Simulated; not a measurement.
# O6NbLaBa2, r2SCAN: a self-consistent calculation at fixed positions

Program: an electronic-structure code (development build), plane waves with its own PAW datasets. The cell is strained, with displaced atoms. It was generated, and needn't be a real material.

## Input

Lengths are in Å, energies in eV and positions fractional. Keys for the starting density, mixing and convergence are left out.

```yaml
crystal:
  lattice:
    - [3.108851, 2.950106, 4.258707]
    - [3.109446, -2.975255, 4.276092]
    - [3.166047, 2.974656, -4.278821]
  atoms:
    - { symbol: O, position: [0.321563, 0.542231, 0.291934] }
    - { symbol: O, position: [0.683098, 0.457859, 0.700092] }
    - { symbol: Nb, position: [0.515569, 0.495164, 0.995842] }
    - { symbol: La, position: [0.993161, 0.504172, 0.501323] }
    - { symbol: Ba, position: [0.75361, 0.987814, 0.245627] }
    - { symbol: Ba, position: [0.288229, 0.968091, 0.741236] }
    - { symbol: O, position: [0.257652, 0.974527, 0.197893] }
    - { symbol: O, position: [0.231109, 0.568275, 0.816279] }
    - { symbol: O, position: [0.727911, 0.090326, 0.78451] }
    - { symbol: O, position: [0.780181, 0.495572, 0.229207] }
kpoints:
  mp_grid: { grid: [4, 4, 4], shift: [0.5, 0.5, 0.0] }
magnetization:
  spin_polarized: false
scf:
  occupations: { method: fermi_dirac }
  lower_state_search: "off"
hamiltonian:
  pseudopotentials: { kind: paw }
  xc: r2scan
basis:
  ecutwfc: 500
```

## Result

- Free energy: -26183.8044 eV per cell, -2618.3804 eV per atom (its zero depends on the PAW datasets)
- Energy extrapolated to zero smearing: -26183.8044 eV per cell
- Valence electrons: 80
- k-points at the start of the run: 32
- Spin: not polarised

Electrons near each atom are the smooth valence density's integral over a sphere (radii in Å: O 0.95, Nb 1.40, La 1.40, Ba 1.40). The spheres may overlap, only waves up to 11 Å⁻¹ are summed, and the values aren't ionic charges.

| Atom | Electrons |
|---|---|
| O 1 | 5.75 |
| O 2 | 5.80 |
| Nb 3 | 12.44 |
| La 4 | 8.47 |
| Ba 5 | 7.35 |
| Ba 6 | 7.37 |
| O 7 | 5.73 |
| O 8 | 5.73 |
| O 9 | 5.87 |
| O 10 | 5.76 |

Long-wave Fourier components of the smooth valence density, as the integral over the cell of the density times exp(-iG·r), in electrons:

| h k l | d, Å | Re | Im |
|---|---|---|---|
| 0 0 1 | 5.074 | 5.03 | -0.12 |
| 1 1 0 | 5.039 | 12.8 | -1.61 |
| 0 1 -1 | 4.881 | -2.98 | 0.25 |
| 1 0 0 | 4.855 | -7.71 | 1.25 |
| 0 1 0 | 4.309 | -15.1 | 1.53 |
| 1 0 1 | 4.308 | -12.2 | -3.68 |
| 1 1 -1 | 4.269 | 15.3 | -3.14 |
| 1 1 1 | 3.138 | 7.56 | 4.32 |
| 0 1 -2 | 3.046 | -9.01 | 2.91 |
| 1 0 -1 | 3.034 | -8.19 | 0.40 |
| 1 2 -1 | 3.031 | -11.5 | -1.43 |
| 2 1 0 | 3.018 | -13.7 | 0.17 |
| 1 -1 1 | 2.963 | 7.50 | -4.72 |
| 1 0 2 | 2.644 | 4.50 | -1.03 |

This state isn't known to be the ground state.
